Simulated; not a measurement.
# Ge2YbRh2, PBE: a self-consistent calculation at fixed positions

Program: an electronic-structure code (development build), plane waves with its own PAW datasets. The cell is strained, with displaced atoms. It was generated, and needn't be a real material.

## Input

Lengths are in Å, energies in eV and positions fractional. Keys for the starting density, mixing and convergence are left out.

```yaml
crystal:
  lattice:
    - [0.009731, 4.132122, -0.035605]
    - [4.272265, 0.009731, 0.019082]
    - [2.117357, 2.115039, -5.046536]
  atoms:
    - { symbol: Ge, position: [0.371145, 0.405771, 0.255364] }
    - { symbol: Ge, position: [0.668722, 0.62626, 0.707513] }
    - { symbol: Yb, position: [0.051157, 0.011059, 0.966086] }
    - { symbol: Rh, position: [0.768087, 0.223346, 0.45683] }
    - { symbol: Rh, position: [0.317881, 0.796023, 0.43142] }
kpoints:
  mp_grid: { grid: [5, 5, 4], shift: [0.5, 0.5, 0.0] }
magnetization:
  spin_polarized: true
scf:
  occupations: { method: fermi_dirac }
hamiltonian:
  pseudopotentials: { kind: paw }
  xc: pbe
basis:
  ecutwfc: 420
```

## Result

- Free energy: -35193.9604 eV per cell, -7038.7921 eV per atom (its zero depends on the PAW datasets)
- Energy extrapolated to zero smearing: -35193.8723 eV per cell
- Valence electrons: 86
- k-points at the start of the run: 51
- Spin: collinear, with every site's spin moment under 0.01 μB

Electrons near each atom are the smooth valence density's integral over a sphere (radii in Å: Ge 1.40, Yb 1.40, Rh 1.40). The spheres may overlap, only waves up to 11 Å⁻¹ are summed, and the values aren't ionic charges.

| Atom | Electrons |
|---|---|
| Ge 1 | 13.70 |
| Ge 2 | 13.25 |
| Yb 3 | 22.00 |
| Rh 4 | 16.58 |
| Rh 5 | 16.60 |

Long-wave Fourier components of the smooth valence density, as its integral over the cell times exp(-iG·r), in electrons:

| h k l | d, Å | Re | Im |
|---|---|---|---|
| 0 0 1 | 5.037 | -10.3 | -5.91 |
| 0 1 0 | 3.946 | 7.70 | 0.05 |
| 0 1 1 | 3.920 | 3.55 | 1.40 |
| 1 0 1 | 3.846 | 4.99 | -1.74 |
| 1 0 0 | 3.800 | 0.92 | -3.18 |
| 1 1 1 | 2.977 | 14.8 | -5.42 |
| 1 -1 0 | 2.963 | 13.7 | -0.10 |
| 0 1 -1 | 2.652 | 22.3 | -4.79 |
| 1 0 2 | 2.628 | 29.3 | 3.14 |
| 0 1 2 | 2.628 | 31.5 | 8.20 |
| 1 0 -1 | 2.584 | 31.5 | -13.8 |
| 1 -1 1 | 2.575 | 34.6 | 2.14 |
| 1 1 2 | 2.570 | 27.4 | 7.06 |
| 1 1 0 | 2.556 | 28.8 | -10.9 |

This state isn't known to be the ground state.
